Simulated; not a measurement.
# Be2Li2P2, a composed functional: a self-consistent calculation at fixed positions

Program: an electronic-structure code (development build), plane waves with its own PAW datasets. The cell is strained, with displaced atoms. It was generated, and needn't be a real material.

## Input

Lengths are in Å, energies in eV and positions fractional. Keys for the starting density, mixing and convergence are left out.

```yaml
crystal:
  lattice:
    - [3.533059, -0.069769, 0.010018]
    - [-0.069769, 3.487732, 0.025325]
    - [0.016707, 0.042234, 6.027515]
  atoms:
    - { symbol: Be, position: [0.962061, 0.005728, 0.008842] }
    - { symbol: Be, position: [0.461444, 0.505616, 0.003244] }
    - { symbol: Li, position: [0.442556, 0.974693, 0.659789] }
    - { symbol: Li, position: [0.935049, 0.592407, 0.378658] }
    - { symbol: P, position: [0.596868, 0.01277, 0.280087] }
    - { symbol: P, position: [0.998066, 0.498353, 0.806438] }
kpoints:
  mp_grid: { grid: [5, 5, 3], shift: [0.5, 0.0, 0.5] }
magnetization:
  spin_polarized: false
scf:
  occupations: { method: fermi_dirac, width: 0.0127 }
  lower_state_search: "off"
hamiltonian:
  pseudopotentials: { kind: paw }
  xc:
    exchange: { pbe: { weight: 1.0, kappa: 0.995, mu: 0.1308 } }
    correlation: lyp
basis:
  ecutwfc: 420
```

## Result

- Free energy: -2068.9457 eV per cell, -344.8243 eV per atom (its zero depends on the PAW datasets)
- Energy extrapolated to zero smearing: -2068.9457 eV per cell
- Valence electrons: 20
- k-points at the start of the run: 38
- Spin: not polarised

Electrons near each atom are the smooth valence density's integral over a sphere (radii in Å: Be 1.31, Li 1.40, P 1.39). The spheres may overlap, only waves up to 11 Å⁻¹ are summed, and the values aren't ionic charges.

| Atom | Electrons |
|---|---|
| Be 1 | 2.37 |
| Be 2 | 2.19 |
| Li 3 | 2.98 |
| Li 4 | 3.30 |
| P 5 | 4.75 |
| P 6 | 4.94 |

Long-wave Fourier components of the smooth valence density, as the integral over the cell of the density times exp(-iG·r), in electrons:

| h k l | d, Å | Re | Im |
|---|---|---|---|
| 0 0 1 | 6.027 | 0.34 | -0.01 |
| 1 0 0 | 3.531 | 0.46 | 1.59 |
| 0 1 0 | 3.485 | 0.30 | 1.25 |
| 1 0 1 | 3.055 | 2.95 | 0.32 |
| 1 0 -1 | 3.039 | -1.53 | -1.04 |
| 0 1 1 | 3.036 | -0.54 | -2.00 |
| 0 0 2 | 3.014 | -2.77 | 2.07 |
| 0 1 -1 | 2.998 | -1.19 | 0.11 |
| 1 -1 0 | 2.531 | -4.10 | -0.93 |
| 1 1 0 | 2.433 | -4.30 | 0.23 |
| 1 -1 -1 | 2.339 | 2.03 | 2.12 |
| 1 -1 1 | 2.329 | 1.53 | 0.31 |
| 1 0 2 | 2.299 | -0.57 | 2.96 |
| 0 1 2 | 2.296 | -1.51 | -3.13 |

This state isn't known to be the ground state.
